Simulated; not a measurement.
# Tl2Ba3Cl2IO4, revPBE: a self-consistent calculation at fixed positions

Program: an electronic-structure code (development build), plane waves with its own PAW datasets. The cell is a crystal's, with a point defect. It was generated, and needn't be a real material.

## Input

Lengths are in Å, energies in eV and positions fractional. Keys for the starting density, mixing and convergence are left out.

```yaml
crystal:
  lattice:
    - [-0.015614, 4.441973, 0.017984]
    - [4.555215, -0.015614, -0.006004]
    - [2.287308, 2.160742, -12.89484]
  atoms:
    - { symbol: Tl, position: [0.609094, 0.576294, 0.827028] }
    - { symbol: Tl, position: [0.411383, 0.40083, 0.169734] }
    - { symbol: Ba, position: [0.00643, 0.010745, 7.6e-05] }
    - { symbol: Ba, position: [0.140181, 0.157769, 0.672178] }
    - { symbol: Ba, position: [0.81497, 0.824644, 0.339325] }
    - { symbol: Cl, position: [0.693009, 0.706179, 0.586668] }
    - { symbol: Cl, position: [0.296951, 0.261713, 0.421456] }
    - { symbol: I, position: [0.514425, 0.479857, 0.004394] }
    - { symbol: O, position: [0.594092, 0.090516, 0.823078] }
    - { symbol: O, position: [0.068903, 0.614883, 0.809867] }
    - { symbol: O, position: [0.447434, 0.886934, 0.176743] }
    - { symbol: O, position: [0.928756, 0.417657, 0.180969] }
kpoints:
  mp_grid: { grid: [4, 4, 2], shift: [0.0, 0.0, 0.5] }
magnetization:
  spin_polarized: false
scf:
  occupations: { method: fermi_dirac, width: 0.014 }
  lower_state_search: "off"
hamiltonian:
  pseudopotentials: { kind: paw }
  xc: revpbe
basis:
  ecutwfc: 420
```

## Result

- Free energy: -52737.4161 eV per cell, -4394.7847 eV per atom (its zero depends on the PAW datasets)
- Energy extrapolated to zero smearing: -52737.4138 eV per cell
- Valence electrons: 111
- k-points at the start of the run: 16
- Spin: not polarised

Electrons near each atom are the smooth valence density's integral over a sphere (radii in Å: Tl 1.40, Ba 1.40, Cl 1.28, I 1.40, O 0.95). The spheres may overlap, only waves up to 11 Å⁻¹ are summed, and the values aren't ionic charges.

| Atom | Electrons |
|---|---|
| Tl 1 | 11.80 |
| Tl 2 | 11.92 |
| Ba 3 | 7.41 |
| Ba 4 | 7.33 |
| Ba 5 | 7.31 |
| Cl 6 | 6.25 |
| Cl 7 | 6.24 |
| I 8 | 16.05 |
| O 9 | 5.57 |
| O 10 | 5.62 |
| O 11 | 5.56 |
| O 12 | 5.58 |

Long-wave Fourier components of the smooth valence density, as its integral over the cell times exp(-iG·r), in electrons:

| h k l | d, Å | Re | Im |
|---|---|---|---|
| 0 0 1 | 12.900 | 26.5 | 0.45 |
| 0 0 2 | 6.450 | -6.07 | -1.35 |
| 0 1 1 | 4.488 | -20.8 | -1.83 |
| 0 1 0 | 4.484 | -19.3 | -1.56 |
| 1 0 0 | 4.383 | -19.6 | 3.96 |
| 1 0 1 | 4.372 | -20.9 | 4.17 |
| 0 0 3 | 4.300 | -9.67 | -3.70 |
| 0 1 2 | 4.030 | -8.35 | -0.75 |
| 0 1 -1 | 4.021 | -9.94 | -2.78 |
| 1 0 -1 | 3.960 | -8.36 | -0.97 |
| 1 0 2 | 3.933 | -13.0 | 0.29 |
| 0 1 3 | 3.419 | 3.48 | -0.63 |
| 0 1 -2 | 3.410 | 3.77 | -4.42 |
| 1 0 -2 | 3.380 | 2.74 | -1.43 |

This state isn't known to be the ground state.
